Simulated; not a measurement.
# Ag2Na2Sb2, a composed functional: a self-consistent calculation at fixed positions

Program: an electronic-structure code (development build), plane waves with its own PAW datasets. The cell is a known structure type with other elements put in, then strained and with its atoms displaced. It was generated, and needn't be a real material.

## Input

Lengths are in Å, energies in eV and positions fractional. Keys for the starting density, mixing and convergence are left out.

```yaml
crystal:
  lattice:
    - [4.367387, 0.010633, 0.001878]
    - [0.010633, 4.4038, 0.011191]
    - [0.003168, 0.018879, 7.396105]
  atoms:
    - { symbol: Ag, position: [0.73713, 0.242325, 0.470564] }
    - { symbol: Ag, position: [0.250023, 0.798542, 0.488828] }
    - { symbol: Na, position: [0.234102, 0.238015, 0.174089] }
    - { symbol: Na, position: [0.644321, 0.75081, 0.792591] }
    - { symbol: Sb, position: [0.190765, 0.303202, 0.693237] }
    - { symbol: Sb, position: [0.774178, 0.745365, 0.285846] }
kpoints:
  mp_grid: { grid: [4, 4, 3], shift: [0.0, 0.5, 0.0] }
magnetization:
  spin_polarized: false
scf:
  occupations: { method: fermi_dirac }
  lower_state_search: "off"
hamiltonian:
  pseudopotentials: { kind: paw }
  xc: { exchange: r2scan, correlation: pbesol }
basis:
  ecutwfc: 500
```

## Result

- Free energy: -31223.2695 eV per cell, -5203.8782 eV per atom (its zero depends on the PAW datasets)
- Energy extrapolated to zero smearing: -31223.2306 eV per cell
- Valence electrons: 86
- k-points at the start of the run: 24
- Spin: not polarised

Electrons near each atom are the smooth valence density's integral over a sphere (radii in Å: Ag 1.40, Na 1.40, Sb 1.40). The spheres may overlap, only waves up to 11 Å⁻¹ are summed, and the values aren't ionic charges.

| Atom | Electrons |
|---|---|
| Ag 1 | 18.35 |
| Ag 2 | 18.34 |
| Na 3 | 8.27 |
| Na 4 | 8.30 |
| Sb 5 | 13.27 |
| Sb 6 | 13.33 |

Long-wave Fourier components of the smooth valence density, as its integral over the cell times exp(-iG·r), in electrons:

| h k l | d, Å | Re | Im |
|---|---|---|---|
| 0 0 1 | 7.396 | -36.6 | -4.35 |
| 0 1 0 | 4.404 | 1.91 | -0.05 |
| 1 0 0 | 4.367 | 0.75 | -0.97 |
| 0 1 1 | 3.792 | 1.07 | -3.68 |
| 0 1 -1 | 3.775 | -8.10 | 4.01 |
| 1 0 1 | 3.762 | 7.78 | -3.11 |
| 1 0 -1 | 3.759 | -10.4 | 2.28 |
| 0 0 2 | 3.698 | -0.02 | 2.72 |
| 1 1 0 | 3.108 | -4.94 | -6.75 |
| 1 -1 0 | 3.094 | 2.67 | 4.31 |
| 1 1 1 | 2.870 | -18.8 | -1.60 |
| 1 1 -1 | 2.861 | -27.1 | 2.47 |
| 1 -1 -1 | 2.857 | 34.5 | 3.48 |
| 1 -1 1 | 2.851 | 13.0 | 3.67 |

This state isn't known to be the ground state.
